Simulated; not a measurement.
# U2Se4, a composed functional: a self-consistent calculation at fixed positions

Program: an electronic-structure code (development build), plane waves with its own PAW datasets. The cell is a known structure type with other elements put in, at an estimated volume. It was generated, and needn't be a real material.

## Input

Lengths are in Å, energies in eV and positions fractional. Keys for the starting density, mixing and convergence are left out.

```yaml
crystal:
  lattice:
    - [4.16184, 0.0, 0.0]
    - [0.0, 4.16184, 0.0]
    - [0.0, 0.0, 8.403898]
  atoms:
    - { symbol: U, position: [0.0, 0.0, 0.018], spin: 2.0 }
    - { symbol: U, position: [0.5, 0.5, 0.482], spin: 2.0 }
    - { symbol: Se, position: [0.0, 0.0, 0.385], spin: 0.0 }
    - { symbol: Se, position: [0.5, 0.5, 0.115], spin: 0.0 }
    - { symbol: Se, position: [0.5, 0.0, 0.75], spin: 0.0 }
    - { symbol: Se, position: [0.0, 0.5, 0.75], spin: 0.0 }
kpoints:
  mp_grid: { grid: [4, 4, 2], shift: [0.0, 0.0, 0.5] }
magnetization:
  spin_polarized: true
scf:
  occupations: { method: fermi_dirac, width: 0.0269 }
hamiltonian:
  pseudopotentials: { kind: paw }
  xc: { exchange: r2scan, correlation: pbe }
basis:
  ecutwfc: 500
```

## Result

- Free energy: -50113.4736 eV per cell, -8352.2456 eV per atom (its zero depends on the PAW datasets)
- Energy extrapolated to zero smearing: -50113.4667 eV per cell
- Valence electrons: 92
- k-points at the start of the run: 16 (the crystal's symmetry wasn't imposed)
- Spin: collinear
- Total spin moment of the cell: about 5.4 μB

Electrons near each atom are the smooth valence density's integral over a sphere (radii in Å: U 1.40, Se 1.40). The spheres may overlap, only waves up to 11 Å⁻¹ are summed, and the values aren't ionic charges. The spin moments are the program's own, from other spheres that don't overlap.

| Atom | Electrons | Spin moment, μB |
|---|---|---|
| U 1 | 10.86 | 2.60 |
| U 2 | 10.86 | 2.60 |
| Se 3 | 15.19 | -0.06 |
| Se 4 | 15.19 | -0.06 |
| Se 5 | 15.07 | -0.11 |
| Se 6 | 15.07 | -0.11 |

Long-wave Fourier components of the smooth valence density, as the integral over the cell of the density times exp(-iG·r), in electrons:

| h k l | d, Å | Re | Im |
|---|---|---|---|
| 0 0 1 | 8.404 | 0.00 | 7.49 |
| 0 0 2 | 4.202 | -6.34 | 0.00 |
| 0 1 1 | 3.730 | -3.87 | 0.00 |
| 0 1 -1 | 3.730 | -3.87 | 0.00 |
| 1 0 1 | 3.730 | -3.87 | 0.00 |
| 1 0 -1 | 3.730 | -3.87 | 0.00 |
| 0 1 2 | 2.957 | 0.00 | 19.1 |
| 0 1 -2 | 2.957 | 0.00 | -19.1 |
| 1 0 2 | 2.957 | 0.00 | 19.1 |
| 1 0 -2 | 2.957 | 0.00 | -19.1 |
| 1 1 0 | 2.943 | 10.9 | 0.00 |
| 1 -1 0 | 2.943 | 10.9 | 0.00 |
| 0 0 3 | 2.801 | 0.00 | -41.1 |
| 1 1 1 | 2.777 | 0.00 | -35.5 |

This state isn't known to be the ground state. An open f shell has many self-consistent states, and a run often ends in a higher one.
